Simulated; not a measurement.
# Mg3Ga3La3, PBE: a self-consistent calculation at fixed positions

Program: an electronic-structure code (development build), plane waves with its own PAW datasets. The cell is a known structure type with other elements put in, at an estimated volume. It was generated, and needn't be a real material.

## Input

Lengths are in Å, energies in eV and positions fractional. Keys for the starting density, mixing and convergence are left out.

```yaml
crystal:
  lattice:
    - [3.727629, 6.45644, 0.0]
    - [-3.727629, 6.45644, 0.0]
    - [0.0, 0.0, 4.523086]
  atoms:
    - { symbol: Mg, position: [0.2444, 0.7556, 0.5] }
    - { symbol: Mg, position: [0.7556, 0.0, 0.5] }
    - { symbol: Mg, position: [0.0, 0.2444, 0.5] }
    - { symbol: Ga, position: [0.0, 0.0, 0.0] }
    - { symbol: Ga, position: [0.3333, 0.3334, 0.5] }
    - { symbol: Ga, position: [0.6667, 0.6666, 0.5] }
    - { symbol: La, position: [0.57582, 0.42418, 0.0] }
    - { symbol: La, position: [0.42418, 0.0, 0.0] }
    - { symbol: La, position: [0.0, 0.57582, 0.0] }
kpoints:
  mp_grid: { grid: [3, 3, 4], shift: [0.0, 0.0, 0.0] }
magnetization:
  spin_polarized: false
scf:
  occupations: { method: fermi_dirac }
  lower_state_search: "off"
hamiltonian:
  pseudopotentials: { kind: paw }
  xc: pbe
basis:
  ecutwfc: 420
```

## Result

- Free energy: -35874.9835 eV per cell, -3986.1093 eV per atom (its zero depends on the PAW datasets)
- Energy extrapolated to zero smearing: -35874.9081 eV per cell
- Valence electrons: 102
- k-points at the start of the run: 12
- Spin: not polarised

Electrons near each atom are the smooth valence density's integral over a sphere (radii in Å: Mg 1.40, Ga 1.40, La 1.40). The spheres may overlap, only waves up to 11 Å⁻¹ are summed, and the values aren't ionic charges.

| Atom | Electrons |
|---|---|
| Mg 1 | 8.96 |
| Mg 2 | 8.97 |
| Mg 3 | 8.96 |
| Ga 4 | 12.05 |
| Ga 5 | 12.12 |
| Ga 6 | 12.12 |
| La 7 | 8.28 |
| La 8 | 8.28 |
| La 9 | 8.28 |

Long-wave Fourier components of the smooth valence density, as its integral over the cell times exp(-iG·r), in electrons:

| h k l | d, Å | Re | Im |
|---|---|---|---|
| 0 1 0 | 6.456 | 2.96 | 0.00 |
| 1 1 0 | 6.456 | 2.97 | 0.00 |
| 1 0 0 | 6.456 | 2.97 | 0.00 |
| 0 0 1 | 4.523 | -15.7 | 0.00 |
| 1 -1 0 | 3.728 | 16.9 | 5.49 |
| 1 2 0 | 3.728 | 16.9 | 5.49 |
| 2 1 0 | 3.728 | 16.9 | -5.49 |
| 0 1 1 | 3.704 | 7.77 | 0.00 |
| 0 1 -1 | 3.704 | 7.77 | 0.00 |
| 1 0 1 | 3.704 | 7.76 | 0.00 |
| 1 0 -1 | 3.704 | 7.76 | 0.00 |
| 1 1 1 | 3.704 | 7.76 | 0.00 |
| 1 1 -1 | 3.704 | 7.76 | 0.00 |
| 0 2 0 | 3.228 | 2.29 | 0.00 |

This state isn't known to be the ground state.
